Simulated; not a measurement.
# Zn2Li2, a composed functional: a self-consistent calculation at fixed positions

Program: an electronic-structure code (development build), plane waves with its own PAW datasets. The cell matches entry 1522318 of the Crystallography Open Database, at 1.035 times its volume per atom.

## Input

Lengths are in Å, energies in eV and positions fractional. Keys for the starting density, mixing and convergence are left out.

```yaml
crystal:
  lattice:
    - [0.0, 3.152625, 3.152625]
    - [3.152625, 0.0, 3.152625]
    - [3.152625, 3.152625, 0.0]
  atoms:
    - { symbol: Zn, position: [0.5, 0.5, 0.5] }
    - { symbol: Zn, position: [0.75, 0.75, 0.75] }
    - { symbol: Li, position: [0.0, 0.0, 0.0] }
    - { symbol: Li, position: [0.25, 0.25, 0.25] }
kpoints:
  mp_grid: { grid: [3, 3, 3], shift: [0, 0, 0] }
magnetization:
  spin_polarized: false
scf:
  occupations: { method: fermi_dirac, width: 0.052 }
hamiltonian:
  pseudopotentials: { kind: paw }
  xc:
    exchange: pbe
    correlation: pbe
    exx: { coeff: 0.154, omega: 0.306 }
basis:
  ecutwfc: 420
```

## Result

The hybrid ran on the mesh above. Its free energy and density were then corrected to a 5×5×5 mesh, by adding the change that a PBE run showed between the two meshes.

- Free energy: -7048.1504 eV per cell, -1762.0376 eV per atom (its zero depends on the PAW datasets)
- Valence electrons: 30
- k-points at the start of the run: 4
- Spin: not polarised

Electrons near each atom are the smooth valence density's integral over a sphere (radii in Å: Zn 1.40, Li 1.40). The spheres may overlap, only waves up to 11 Å⁻¹ are summed, and the values aren't ionic charges.

| Atom | Electrons |
|---|---|
| Zn 1 | 11.18 |
| Zn 2 | 11.18 |
| Li 3 | 2.79 |
| Li 4 | 2.79 |

Long-wave Fourier components of the smooth valence density, as its integral over the cell times exp(-iG·r), in electrons:

| h k l | d, Å | Re | Im |
|---|---|---|---|
| 0 0 1 | 3.640 | -7.24 | 7.24 |
| 0 1 0 | 3.640 | -7.24 | 7.24 |
| 1 0 0 | 3.640 | -7.24 | 7.24 |
| 1 1 1 | 3.640 | -7.24 | -7.24 |
| 1 2 1 | 2.229 | 17.0 | 0.00 |
| 2 1 1 | 2.229 | 17.0 | 0.00 |
| 0 1 -1 | 2.229 | 17.0 | 0.00 |
| 1 0 -1 | 2.229 | 17.0 | 0.00 |
| 1 1 2 | 2.229 | 17.0 | 0.00 |
| 1 -1 0 | 2.229 | 17.0 | 0.00 |
| 0 1 2 | 1.901 | -4.66 | -4.66 |
| 0 2 1 | 1.901 | -4.66 | -4.66 |
| 1 0 2 | 1.901 | -4.66 | -4.66 |
| 1 1 -1 | 1.901 | -4.66 | 4.66 |

This state isn't known to be the ground state.
